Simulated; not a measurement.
# PdOF4, a composed functional: a self-consistent calculation at fixed positions

Program: an electronic-structure code (development build), plane waves with its own PAW datasets. The cell is a crystal's, with a point defect. It was generated, and needn't be a real material.

## Input

Lengths are in Å, energies in eV and positions fractional. Keys for the starting density, mixing and convergence are left out.

```yaml
crystal:
  lattice:
    - [4.804608, -0.07367, 0.012813]
    - [-0.07367, 4.767994, 0.003945]
    - [0.008749, 0.002694, 3.314075]
  atoms:
    - { symbol: Pd, position: [0.056946, 0.982262, 0.092411], spin: 1.0 }
    - { symbol: O, position: [0.536458, 0.480064, 0.498283] }
    - { symbol: F, position: [0.24677, 0.300365, 0.077294] }
    - { symbol: F, position: [0.209434, 0.770451, 0.511056] }
    - { symbol: F, position: [0.702032, 0.676271, 0.979379] }
    - { symbol: F, position: [0.822715, 0.164359, 0.53887] }
kpoints:
  mp_grid: { grid: [4, 4, 5], shift: [0.5, 0.0, 0.5] }
magnetization:
  spin_polarized: true
scf:
  occupations: { method: fermi_dirac }
hamiltonian:
  pseudopotentials: { kind: paw }
  xc: { exchange: rpbe, correlation: pbe }
basis:
  ecutwfc: 420
```

## Result

- Free energy: -10779.3065 eV per cell, -1796.5511 eV per atom (its zero depends on the PAW datasets)
- Energy extrapolated to zero smearing: -10779.2799 eV per cell
- Valence electrons: 52
- k-points at the start of the run: 40
- Spin: collinear
- Total spin moment of the cell: about -2.0 μB

Electrons near each atom are the smooth valence density's integral over a sphere (radii in Å: Pd 1.40, O 0.95, F 0.96). The spheres may overlap, only waves up to 11 Å⁻¹ are summed, and the values aren't ionic charges. The spin moments are the program's own, from other spheres that don't overlap.

| Atom | Electrons | Spin moment, μB |
|---|---|---|
| Pd 1 | 17.68 | 0.35 |
| O 2 | 5.00 | -1.91 |
| F 3 | 6.74 | -0.10 |
| F 4 | 6.68 | 0.04 |
| F 5 | 6.55 | -0.37 |
| F 6 | 6.60 | 0.03 |

Long-wave Fourier components of the smooth valence density, as its integral over the cell times exp(-iG·r), in electrons:

| h k l | d, Å | Re | Im |
|---|---|---|---|
| 1 0 0 | 4.803 | 11.4 | -4.63 |
| 0 1 0 | 4.766 | 8.69 | 1.48 |
| 1 -1 0 | 3.436 | 18.0 | -3.53 |
| 1 1 0 | 3.332 | 17.9 | -4.57 |
| 0 0 1 | 3.314 | 5.28 | -6.91 |
| 1 0 1 | 2.735 | 1.30 | -8.16 |
| 0 1 1 | 2.723 | 4.19 | -3.69 |
| 1 0 -1 | 2.721 | 12.9 | 1.84 |
| 0 1 -1 | 2.719 | 7.26 | 5.50 |
| 2 0 0 | 2.401 | -5.29 | -9.09 |
| 1 -1 1 | 2.389 | 16.6 | -10.8 |
| 0 2 0 | 2.383 | -0.81 | -0.86 |
| 1 -1 -1 | 2.382 | 21.2 | 3.15 |
| 1 1 1 | 2.356 | -12.5 | -6.36 |

This state isn't known to be the ground state.
